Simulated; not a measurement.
# HgAg2I4, PBEsol: a self-consistent calculation at fixed positions

Program: an electronic-structure code (development build), plane waves with its own PAW datasets. The cell is disordered. It was generated, and needn't be a real material.

## Input

Lengths are in Å, energies in eV and positions fractional. Keys for the starting density, mixing and convergence are left out.

```yaml
crystal:
  lattice:
    - [7.522912, -0.805221, -0.275253]
    - [-0.456359, 6.266286, -0.826661]
    - [-0.543945, 1.073541, 5.469274]
  atoms:
    - { symbol: Hg, position: [0.055356, 0.528511, 0.404113] }
    - { symbol: Ag, position: [0.337329, 0.466246, 0.90019] }
    - { symbol: I, position: [0.198396, 0.943991, 0.05027] }
    - { symbol: I, position: [0.545813, 0.20387, 0.552421] }
    - { symbol: I, position: [0.957139, 0.003958, 0.496231] }
    - { symbol: I, position: [0.836514, 0.576521, 0.863673] }
    - { symbol: Ag, position: [0.529484, 0.715503, 0.404461] }
kpoints:
  mp_grid: { grid: [3, 3, 3], shift: [0.5, 0.5, 0.5] }
magnetization:
  spin_polarized: false
scf:
  occupations: { method: fermi_dirac, width: 0.1085 }
  lower_state_search: "off"
hamiltonian:
  pseudopotentials: { kind: paw }
  xc: pbesol
basis:
  ecutwfc: 420
```

## Result

- Free energy: -58438.8676 eV per cell, -8348.4097 eV per atom (its zero depends on the PAW datasets)
- Energy extrapolated to zero smearing: -58438.7632 eV per cell
- Valence electrons: 126
- k-points at the start of the run: 14
- Spin: not polarised

Electrons near each atom are the smooth valence density's integral over a sphere (radii in Å: Hg 1.40, Ag 1.40, I 1.40). The spheres may overlap, only waves up to 11 Å⁻¹ are summed, and the values aren't ionic charges.

| Atom | Electrons |
|---|---|
| Hg 1 | 18.42 |
| Ag 2 | 17.72 |
| I 3 | 14.95 |
| I 4 | 14.95 |
| I 5 | 14.99 |
| I 6 | 14.97 |
| Ag 7 | 17.73 |

Long-wave Fourier components of the smooth valence density, as its integral over the cell times exp(-iG·r), in electrons:

| h k l | d, Å | Re | Im |
|---|---|---|---|
| 1 0 0 | 7.381 | 3.73 | -10.9 |
| 0 1 0 | 6.237 | -17.9 | 13.5 |
| 0 0 1 | 5.529 | -19.3 | 1.29 |
| 1 -1 0 | 5.202 | 5.49 | -5.91 |
| 1 0 -1 | 4.764 | 8.77 | -15.2 |
| 1 1 0 | 4.420 | 1.59 | 6.41 |
| 0 1 1 | 4.231 | 3.72 | -6.79 |
| 1 0 1 | 4.150 | -5.48 | -24.3 |
| 1 -1 -1 | 4.079 | -2.36 | -26.7 |
| 0 1 -1 | 4.050 | -21.2 | 12.1 |
| 2 0 0 | 3.691 | 22.9 | 1.28 |
| 1 -1 1 | 3.553 | 19.8 | -9.28 |
| 1 1 -1 | 3.548 | 16.2 | -9.07 |
| 2 -1 0 | 3.432 | 0.39 | -14.2 |

This state isn't known to be the ground state.
